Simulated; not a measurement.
# Y2C2I2, r2SCAN: a self-consistent calculation at fixed positions

Program: an electronic-structure code (development build), plane waves with its own PAW datasets. The cell matches entry 8103927 of the Crystallography Open Database, at 0.989 times its volume per atom.

## Input

Lengths are in Å, energies in eV and positions fractional. Keys for the starting density, mixing and convergence are left out.

```yaml
crystal:
  lattice:
    - [0.0, 3.851468, 0.0]
    - [3.573517, -1.925734, 0.0]
    - [0.539255, 0.0, -10.358835]
  atoms:
    - { symbol: "Y", position: [0.147, 0.294, 0.864] }
    - { symbol: "Y", position: [0.853, 0.706, 0.136] }
    - { symbol: C, position: [0.42366, 0.84732, 0.9694] }
    - { symbol: C, position: [0.57634, 0.15268, 0.0306] }
    - { symbol: I, position: [0.1707, 0.3414, 0.3324] }
    - { symbol: I, position: [0.8293, 0.6586, 0.6676] }
kpoints:
  mp_grid: { grid: [5, 5, 2], shift: [0.0, 0.5, 0.0] }
magnetization:
  spin_polarized: false
scf:
  occupations: { method: fermi_dirac, width: 0.1342 }
  lower_state_search: "off"
hamiltonian:
  pseudopotentials: { kind: paw }
  xc: r2scan
basis:
  ecutwfc: 500
```

## Result

- Free energy: -23285.0700 eV per cell, -3880.8450 eV per atom (its zero depends on the PAW datasets)
- Energy extrapolated to zero smearing: -23285.0185 eV per cell
- Valence electrons: 64
- k-points at the start of the run: 18
- Spin: not polarised

Electrons near each atom are the smooth valence density's integral over a sphere (radii in Å: Y 1.40, C 1.06, I 1.40). The spheres may overlap, only waves up to 11 Å⁻¹ are summed, and the values aren't ionic charges.

| Atom | Electrons |
|---|---|
| Y 1 | 8.93 |
| Y 2 | 8.93 |
| C 3 | 4.33 |
| C 4 | 4.33 |
| I 5 | 15.19 |
| I 6 | 15.19 |

Long-wave Fourier components of the smooth valence density, as its integral over the cell times exp(-iG·r), in electrons:

| h k l | d, Å | Re | Im |
|---|---|---|---|
| 0 0 1 | 10.359 | 4.85 | 0.00 |
| 0 0 2 | 5.179 | -10.2 | 0.00 |
| 0 1 0 | 3.569 | -13.0 | 0.00 |
| 0 0 3 | 3.453 | 17.1 | 0.00 |
| 0 1 1 | 3.429 | -1.95 | 0.00 |
| 1 0 0 | 3.389 | 13.1 | 0.00 |
| 1 -1 0 | 3.389 | 13.1 | 0.00 |
| 0 1 -1 | 3.321 | 15.2 | 0.00 |
| 1 0 1 | 3.245 | -14.2 | 0.00 |
| 1 -1 -1 | 3.245 | -14.2 | 0.00 |
| 1 0 -1 | 3.198 | 4.03 | 0.00 |
| 1 -1 1 | 3.198 | 4.03 | 0.00 |
| 0 1 2 | 3.013 | 31.4 | 0.00 |
| 0 1 -2 | 2.870 | -13.9 | 0.00 |

This state isn't known to be the ground state.
